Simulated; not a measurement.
# As2Mg2Tb2, PBE +U: a self-consistent calculation at fixed positions

Program: an electronic-structure code (development build), plane waves with its own PAW datasets. The cell is a known structure type with other elements put in, at an estimated volume. It was generated, and needn't be a real material.

## Input

Lengths are in Å, energies in eV and positions fractional. Keys for the starting density, mixing and convergence are left out.

```yaml
crystal:
  lattice:
    - [4.51568427, 0.0, 0.0]
    - [0.0, 4.51568427, 0.0]
    - [0.0, 0.0, 7.28929773]
  atoms:
    - { symbol: As, position: [0.25, 0.25, 0.21441], spin: 0.0 }
    - { symbol: As, position: [0.75, 0.75, 0.78559], spin: 0.0 }
    - { symbol: Mg, position: [0.75, 0.25, 0.0], spin: 0.0 }
    - { symbol: Mg, position: [0.25, 0.75, 0.0], spin: 0.0 }
    - { symbol: Tb, position: [0.25, 0.25, 0.63048], spin: 6.0 }
    - { symbol: Tb, position: [0.75, 0.75, 0.36952], spin: 6.0 }
kpoints:
  mp_grid: { grid: [4, 4, 3], shift: [0.5, 0.5, 0.0] }
magnetization:
  spin_polarized: true
scf:
  occupations: { method: fermi_dirac, width: 0.0275 }
hamiltonian:
  pseudopotentials: { kind: paw }
  xc: pbe
  hubbard:
    projectors: all-electron-ortho-atomic
    sites: [{ species: Tb, l: f, u: 5.63, j: 0.81 }]
basis:
  ecutwfc: 420
```

## Result

- Free energy: -33449.9743 eV per cell, -5574.9957 eV per atom (its zero depends on the PAW datasets)
- Energy extrapolated to zero smearing: -33449.9663 eV per cell
- Valence electrons: 88
- k-points at the start of the run: 6
- Spin: collinear
- Total spin moment of the cell: about 13.4 μB

Electrons near each atom are the smooth valence density's integral over a sphere (radii in Å: As 1.40, Mg 1.40, Tb 1.40). The spheres may overlap, only waves up to 11 Å⁻¹ are summed, and the values aren't ionic charges. The spin moments are the program's own, from other spheres that don't overlap.

| Atom | Electrons | Spin moment, μB |
|---|---|---|
| As 1 | 14.06 | -0.01 |
| As 2 | 14.06 | -0.01 |
| Mg 3 | 8.99 | 0.03 |
| Mg 4 | 8.99 | 0.03 |
| Tb 5 | 16.60 | 6.22 |
| Tb 6 | 16.60 | 6.22 |

Long-wave Fourier components of the smooth valence density, as its integral over the cell times exp(-iG·r), in electrons:

| h k l | d, Å | Re | Im |
|---|---|---|---|
| 0 0 1 | 7.289 | 1.25 | 0.00 |
| 0 1 1 | 3.839 | -2.93 | 0.00 |
| 0 1 -1 | 3.839 | 2.93 | 0.00 |
| 1 0 1 | 3.839 | -2.93 | 0.00 |
| 1 0 -1 | 3.839 | 2.93 | 0.00 |
| 0 0 2 | 3.645 | -6.58 | 0.00 |
| 1 1 0 | 3.193 | -30.4 | 0.00 |
| 1 -1 0 | 3.193 | 30.4 | 0.00 |
| 1 1 1 | 2.925 | 24.8 | 0.00 |
| 1 1 -1 | 2.925 | 24.8 | 0.00 |
| 1 -1 1 | 2.925 | -24.8 | 0.00 |
| 1 -1 -1 | 2.925 | -24.8 | 0.00 |
| 0 1 2 | 2.836 | -30.2 | 0.00 |
| 0 1 -2 | 2.836 | 30.2 | 0.00 |

This state isn't known to be the ground state. An open f shell has many self-consistent states, and a run often ends in a higher one.
